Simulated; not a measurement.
# Sb2, a composed functional: a self-consistent calculation at fixed positions

Program: an electronic-structure code (development build), plane waves with its own PAW datasets. The cell is a known structure type with other elements put in, then strained and with its atoms displaced. It was generated, and needn't be a real material.

## Input

Lengths are in Å, energies in eV and positions fractional. Keys for the starting density, mixing and convergence are left out.

```yaml
crystal:
  lattice:
    - [2.233409, 3.842839, 0.027317]
    - [-2.202203, 3.824823, -0.033788]
    - [-2.159491, 1.265685, 3.80758]
  atoms:
    - { symbol: Sb, position: [0.205669, 0.507135, 0.693571] }
    - { symbol: Sb, position: [0.754593, 0.416356, 0.378942] }
kpoints:
  mp_grid: { grid: [5, 6, 5], shift: [0.0, 0.0, 0.5] }
magnetization:
  spin_polarized: false
scf:
  occupations: { method: fermi_dirac }
  lower_state_search: "off"
hamiltonian:
  pseudopotentials: { kind: paw }
  xc:
    exchange: { pbe: { weight: 1.0, kappa: 0.922, mu: 0.2765 } }
    correlation: pbesol
basis:
  ecutwfc: 420
```

## Result

- Free energy: -13091.4411 eV per cell, -6545.7206 eV per atom (its zero depends on the PAW datasets)
- Energy extrapolated to zero smearing: -13091.4380 eV per cell
- Valence electrons: 30
- k-points at the start of the run: 76
- Spin: not polarised

Electrons near each atom are the smooth valence density's integral over a sphere (radii in Å: Sb 1.40). The spheres may overlap, only waves up to 11 Å⁻¹ are summed, and the values aren't ionic charges.

| Atom | Electrons |
|---|---|
| Sb 1 | 13.11 |
| Sb 2 | 13.11 |

Long-wave Fourier components of the smooth valence density, as its integral over the cell times exp(-iG·r), in electrons:

| h k l | d, Å | Re | Im |
|---|---|---|---|
| 0 0 1 | 3.838 | -11.2 | 2.60 |
| 1 0 0 | 3.679 | 3.12 | 0.39 |
| 1 1 0 | 3.639 | 2.50 | 0.95 |
| 0 1 1 | 3.603 | 5.92 | 0.07 |
| 0 1 0 | 3.223 | -17.5 | -4.29 |
| 1 1 1 | 3.188 | -16.6 | -2.30 |
| 1 0 -1 | 3.168 | -15.8 | -5.83 |
| 1 0 1 | 2.332 | 10.3 | -1.06 |
| 1 1 -1 | 2.304 | 8.61 | 5.81 |
| 0 1 2 | 2.273 | 8.41 | -1.84 |
| 2 1 0 | 2.222 | 11.7 | 6.23 |
| 1 -1 -1 | 2.217 | 13.0 | 1.46 |
| 1 2 1 | 2.207 | 12.0 | 4.78 |
| 0 1 -1 | 1.995 | 7.98 | 4.03 |

This state isn't known to be the ground state.
